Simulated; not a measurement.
# Pb2O2C, r2SCAN: a self-consistent calculation at fixed positions

Program: an electronic-structure code (development build), plane waves with its own PAW datasets. The cell is a known structure type with other elements put in, at an estimated volume. It was generated, and needn't be a real material.

## Input

Lengths are in Å, energies in eV and positions fractional. Keys for the starting density, mixing and convergence are left out.

```yaml
crystal:
  lattice:
    - [0.0, 3.650765, 0.0]
    - [3.650765, 0.0, 0.0]
    - [1.825383, 1.825383, -6.069047]
  atoms:
    - { symbol: Pb, position: [0.15, 0.15, 0.7], spin: 0.2 }
    - { symbol: Pb, position: [0.85, 0.85, 0.3], spin: 0.2 }
    - { symbol: O, position: [0.75, 0.25, 0.5], spin: 0.2 }
    - { symbol: O, position: [0.25, 0.75, 0.5], spin: 0.2 }
    - { symbol: C, position: [0.5, 0.5, 0.0], spin: 0.2 }
kpoints:
  mp_grid: { grid: [5, 5, 3], shift: [0.5, 0.5, 0.5] }
magnetization:
  spin_polarized: true
scf:
  occupations: { method: fermi_dirac, width: 0.0707 }
hamiltonian:
  pseudopotentials: { kind: paw }
  xc: r2scan
basis:
  ecutwfc: 500
total_charge: -1.0
```

## Result

- Free energy: -25213.2448 eV per cell, -5042.6490 eV per atom (its zero depends on the PAW datasets)
- Energy extrapolated to zero smearing: -25213.2374 eV per cell
- Valence electrons: 45
- k-points at the start of the run: 24
- Spin: collinear
- Total spin moment of the cell: about 2.9 μB

Electrons near each atom are the smooth valence density's integral over a sphere (radii in Å: Pb 1.40, O 0.95, C 1.06). The spheres may overlap, only waves up to 11 Å⁻¹ are summed, and the values aren't ionic charges. The spin moments are the program's own, from other spheres that don't overlap.

| Atom | Electrons | Spin moment, μB |
|---|---|---|
| Pb 1 | 12.29 | 0.05 |
| Pb 2 | 12.29 | 0.05 |
| O 3 | 5.87 | 0.09 |
| O 4 | 5.87 | 0.09 |
| C 5 | 3.25 | 2.19 |

Long-wave Fourier components of the smooth valence density, as its integral over the cell times exp(-iG·r), in electrons:

| h k l | d, Å | Re | Im |
|---|---|---|---|
| 0 0 1 | 6.069 | -14.8 | 0.00 |
| 0 1 0 | 3.496 | 7.53 | 0.00 |
| 0 1 1 | 3.496 | 7.53 | 0.00 |
| 1 0 0 | 3.496 | 7.53 | 0.00 |
| 1 0 1 | 3.496 | 7.53 | 0.00 |
| 0 0 2 | 3.034 | -0.81 | 0.00 |
| 0 1 2 | 2.711 | -14.8 | 0.00 |
| 0 1 -1 | 2.711 | -14.8 | 0.00 |
| 1 0 2 | 2.711 | -14.8 | 0.00 |
| 1 0 -1 | 2.711 | -14.8 | 0.00 |
| 1 1 1 | 2.582 | 6.40 | 0.00 |
| 1 -1 0 | 2.582 | 6.40 | 0.00 |
| 1 1 0 | 2.376 | 5.82 | 0.00 |
| 1 1 2 | 2.376 | 5.82 | 0.00 |

This state isn't known to be the ground state.
